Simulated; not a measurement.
# HfGe6As6, PBE: a self-consistent calculation at fixed positions

Program: an electronic-structure code (development build), plane waves with its own PAW datasets. The cell is a known structure type with other elements put in, then strained and with its atoms displaced. It was generated, and needn't be a real material.

## Input

Lengths are in Å, energies in eV and positions fractional. Keys for the starting density, mixing and convergence are left out.

```yaml
crystal:
  lattice:
    - [5.248805, 0.000494, 0.056146]
    - [-2.623974, 4.675977, -0.042949]
    - [0.089553, -0.027399, 8.45287]
  atoms:
    - { symbol: Hf, position: [0.970614, 0.944749, 0.032075] }
    - { symbol: Ge, position: [0.322917, 0.665451, 0.502889] }
    - { symbol: Ge, position: [0.710169, 0.423183, 0.46536] }
    - { symbol: Ge, position: [0.361446, 0.624275, 0.012205] }
    - { symbol: Ge, position: [0.676705, 0.286743, 0.954948] }
    - { symbol: Ge, position: [0.025069, 0.033766, 0.368098] }
    - { symbol: Ge, position: [0.024388, 0.956325, 0.64399] }
    - { symbol: As, position: [0.546908, 0.013945, 0.287096] }
    - { symbol: As, position: [0.54949, 0.4671, 0.246429] }
    - { symbol: As, position: [0.038254, 0.503495, 0.258011] }
    - { symbol: As, position: [0.94979, 0.516392, 0.757543] }
    - { symbol: As, position: [0.492599, 0.529115, 0.76057] }
    - { symbol: As, position: [0.461554, 0.938653, 0.737251] }
kpoints:
  mp_grid: { grid: [4, 4, 2], shift: [0.0, 0.5, 0.5] }
magnetization:
  spin_polarized: false
scf:
  occupations: { method: fermi_dirac }
  lower_state_search: "off"
hamiltonian:
  pseudopotentials: { kind: paw }
  xc: pbe
basis:
  ecutwfc: 420
```

## Result

- Free energy: -70614.1389 eV per cell, -5431.8568 eV per atom (its zero depends on the PAW datasets)
- Energy extrapolated to zero smearing: -70614.0362 eV per cell
- Valence electrons: 200
- k-points at the start of the run: 16
- Spin: not polarised

Electrons near each atom are the smooth valence density's integral over a sphere (radii in Å: Hf 1.40, Ge 1.40, As 1.40). The spheres may overlap, only waves up to 11 Å⁻¹ are summed, and the values aren't ionic charges.

| Atom | Electrons |
|---|---|
| Hf 1 | 23.84 |
| Ge 2 | 13.26 |
| Ge 3 | 13.55 |
| Ge 4 | 13.25 |
| Ge 5 | 13.40 |
| Ge 6 | 13.12 |
| Ge 7 | 13.14 |
| As 8 | 14.43 |
| As 9 | 14.69 |
| As 10 | 14.53 |
| As 11 | 14.67 |
| As 12 | 14.55 |
| As 13 | 14.59 |

Long-wave Fourier components of the smooth valence density, as its integral over the cell times exp(-iG·r), in electrons:

| h k l | d, Å | Re | Im |
|---|---|---|---|
| 0 0 1 | 8.451 | 3.44 | -3.86 |
| 0 1 0 | 4.676 | -9.62 | 14.3 |
| 1 0 0 | 4.577 | -0.93 | 7.48 |
| 1 -1 0 | 4.576 | -0.61 | -6.35 |
| 0 0 2 | 4.226 | -12.5 | 7.70 |
| 0 1 -1 | 4.103 | 16.4 | 1.44 |
| 0 1 1 | 4.080 | -6.17 | -2.64 |
| 1 -1 1 | 4.061 | 13.2 | -0.81 |
| 1 0 1 | 4.051 | 7.18 | 1.27 |
| 1 0 -1 | 3.999 | -0.28 | 11.2 |
| 1 -1 -1 | 3.988 | 6.71 | 8.39 |
| 0 1 -2 | 3.145 | -3.69 | 13.9 |
| 1 -1 2 | 3.139 | 20.6 | -10.8 |
| 1 0 2 | 3.129 | 4.72 | -11.0 |

This state isn't known to be the ground state.
